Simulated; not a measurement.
# La2Hg8Co2, BLYP: a self-consistent calculation at fixed positions

Program: an electronic-structure code (development build), plane waves with its own PAW datasets. The cell is a known structure type with other elements put in, then strained and with its atoms displaced. It was generated, and needn't be a real material.

## Input

Lengths are in Å, energies in eV and positions fractional. Keys for the starting density, mixing and convergence are left out.

```yaml
crystal:
  lattice:
    - [8.535976, 0.01119, 0.017549]
    - [0.005931, 4.561889, -0.001541]
    - [0.016004, -0.002651, 7.792692]
  atoms:
    - { symbol: La, position: [0.246743, 0.979487, 0.360662] }
    - { symbol: La, position: [0.745249, 0.023344, 0.626706] }
    - { symbol: Hg, position: [0.010071, 0.00355, 0.939106] }
    - { symbol: Hg, position: [0.480518, 0.005765, 0.014347] }
    - { symbol: Hg, position: [0.235563, 0.469173, 0.031278] }
    - { symbol: Hg, position: [0.749452, 0.475098, 0.002197] }
    - { symbol: Co, position: [0.260036, 0.002497, 0.810627] }
    - { symbol: Co, position: [0.729243, 0.994447, 0.188842] }
    - { symbol: Hg, position: [0.061363, 0.496648, 0.725213] }
    - { symbol: Hg, position: [0.414416, 0.484288, 0.720801] }
    - { symbol: Hg, position: [0.577689, 0.490657, 0.305319] }
    - { symbol: Hg, position: [0.933225, 0.492057, 0.28328] }
kpoints:
  mp_grid: { grid: [2, 4, 3], shift: [0.0, 0.0, 0.5] }
magnetization:
  spin_polarized: false
scf:
  occupations: { method: gaussian, width: 0.0145 }
  lower_state_search: "off"
hamiltonian:
  pseudopotentials: { kind: paw }
  xc: blyp
basis:
  ecutwfc: 420
```

## Result

- Free energy: -133531.5253 eV per cell, -11127.6271 eV per atom (its zero depends on the PAW datasets)
- Energy extrapolated to zero smearing: -133531.5247 eV per cell
- Valence electrons: 216
- k-points at the start of the run: 14
- Spin: not polarised

Electrons near each atom are the smooth valence density's integral over a sphere (radii in Å: La 1.40, Hg 1.40, Co 1.39). The spheres may overlap, only waves up to 11 Å⁻¹ are summed, and the values aren't ionic charges.

| Atom | Electrons |
|---|---|
| La 1 | 8.08 |
| La 2 | 8.07 |
| Hg 3 | 18.75 |
| Hg 4 | 18.74 |
| Hg 5 | 18.70 |
| Hg 6 | 18.71 |
| Co 7 | 16.71 |
| Co 8 | 16.44 |
| Hg 9 | 18.65 |
| Hg 10 | 18.63 |
| Hg 11 | 18.63 |
| Hg 12 | 18.61 |

Long-wave Fourier components of the smooth valence density, as its integral over the cell times exp(-iG·r), in electrons:

| h k l | d, Å | Re | Im |
|---|---|---|---|
| 1 0 0 | 8.536 | 0.31 | -3.72 |
| 0 0 1 | 7.793 | 55.7 | 1.86 |
| 1 0 1 | 5.767 | 45.4 | 3.73 |
| 1 0 -1 | 5.743 | -42.4 | -13.3 |
| 0 1 0 | 4.562 | -21.0 | -10.0 |
| 2 0 0 | 4.268 | -3.40 | -2.08 |
| 1 1 0 | 4.028 | -5.50 | -1.89 |
| 1 -1 0 | 4.019 | -5.71 | -3.94 |
| 0 1 -1 | 3.938 | 14.4 | -11.3 |
| 0 1 1 | 3.936 | 17.5 | 1.28 |
| 0 0 2 | 3.896 | -20.8 | 7.08 |
| 2 0 1 | 3.750 | -19.7 | 6.93 |
| 2 0 -1 | 3.737 | -4.13 | -7.08 |
| 1 1 1 | 3.580 | -11.0 | 4.34 |

This state isn't known to be the ground state.
